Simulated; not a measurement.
# AgSb2Co3, revPBE +U: a self-consistent calculation at fixed positions

Program: an electronic-structure code (development build), plane waves with its own PAW datasets. The cell is a known structure type with other elements put in, then strained and with its atoms displaced. It was generated, and needn't be a real material.

## Input

Lengths are in Å, energies in eV and positions fractional. Keys for the starting density, mixing and convergence are left out.

```yaml
crystal:
  lattice:
    - [5.687755, -0.00079, -0.04713]
    - [-2.844562, 5.012606, 0.095094]
    - [-0.028845, 0.050549, 3.669396]
  atoms:
    - { symbol: Ag, position: [0.947054, 0.933645, 0.002514] }
    - { symbol: Sb, position: [0.383302, 0.69958, 0.021816] }
    - { symbol: Sb, position: [0.686059, 0.339575, 0.982676] }
    - { symbol: Co, position: [0.511586, 0.046796, 0.547766] }
    - { symbol: Co, position: [0.533712, 0.551632, 0.483508] }
    - { symbol: Co, position: [0.936306, 0.469846, 0.510414] }
kpoints:
  mp_grid: { grid: [4, 4, 5], shift: [0.5, 0.5, 0.0] }
magnetization:
  spin_polarized: false
scf:
  occupations: { method: fermi_dirac }
  lower_state_search: "off"
hamiltonian:
  pseudopotentials: { kind: paw }
  xc: revpbe
  hubbard:
    projectors: all-electron-ortho-atomic
    sites: [{ species: Co, l: d, u_eff: 1.07 }]
basis:
  ecutwfc: 420
```

## Result

- Free energy: -35959.6420 eV per cell, -5993.2737 eV per atom (its zero depends on the PAW datasets)
- Energy extrapolated to zero smearing: -35959.5745 eV per cell
- Valence electrons: 100
- k-points at the start of the run: 40
- Spin: not polarised

Electrons near each atom are the smooth valence density's integral over a sphere (radii in Å: Ag 1.40, Sb 1.40, Co 1.39). The spheres may overlap, only waves up to 11 Å⁻¹ are summed, and the values aren't ionic charges.

| Atom | Electrons |
|---|---|
| Ag 1 | 17.89 |
| Sb 2 | 13.43 |
| Sb 3 | 13.87 |
| Co 4 | 17.09 |
| Co 5 | 17.05 |
| Co 6 | 17.17 |

Eigenvalues of the Hubbard occupation matrices (for one spin):

- Co 4 3d: 0.73 0.74 0.82 0.90 0.91
- Co 5 3d: 0.74 0.76 0.83 0.88 0.90
- Co 6 3d: 0.73 0.76 0.81 0.89 0.91

Long-wave Fourier components of the smooth valence density, as its integral over the cell times exp(-iG·r), in electrons:

| h k l | d, Å | Re | Im |
|---|---|---|---|
| 0 1 0 | 5.011 | -10.1 | 5.37 |
| 1 0 0 | 4.946 | -14.2 | 18.5 |
| 1 -1 0 | 4.946 | -10.0 | -5.03 |
| 0 0 1 | 3.668 | -6.23 | 3.09 |
| 0 1 1 | 3.000 | 20.6 | 11.7 |
| 1 -1 -1 | 2.986 | 12.5 | 9.69 |
| 1 0 -1 | 2.946 | 16.5 | -0.82 |
| 1 0 1 | 2.946 | 12.6 | -3.53 |
| 0 1 -1 | 2.921 | 12.9 | 4.09 |
| 1 -1 1 | 2.908 | 18.4 | -2.49 |
| 1 1 0 | 2.881 | 13.6 | -6.08 |
| 1 -2 0 | 2.880 | 18.2 | -16.6 |
| 2 -1 0 | 2.844 | 17.7 | -6.41 |
| 0 2 0 | 2.505 | 27.1 | 1.42 |

This state isn't known to be the ground state.
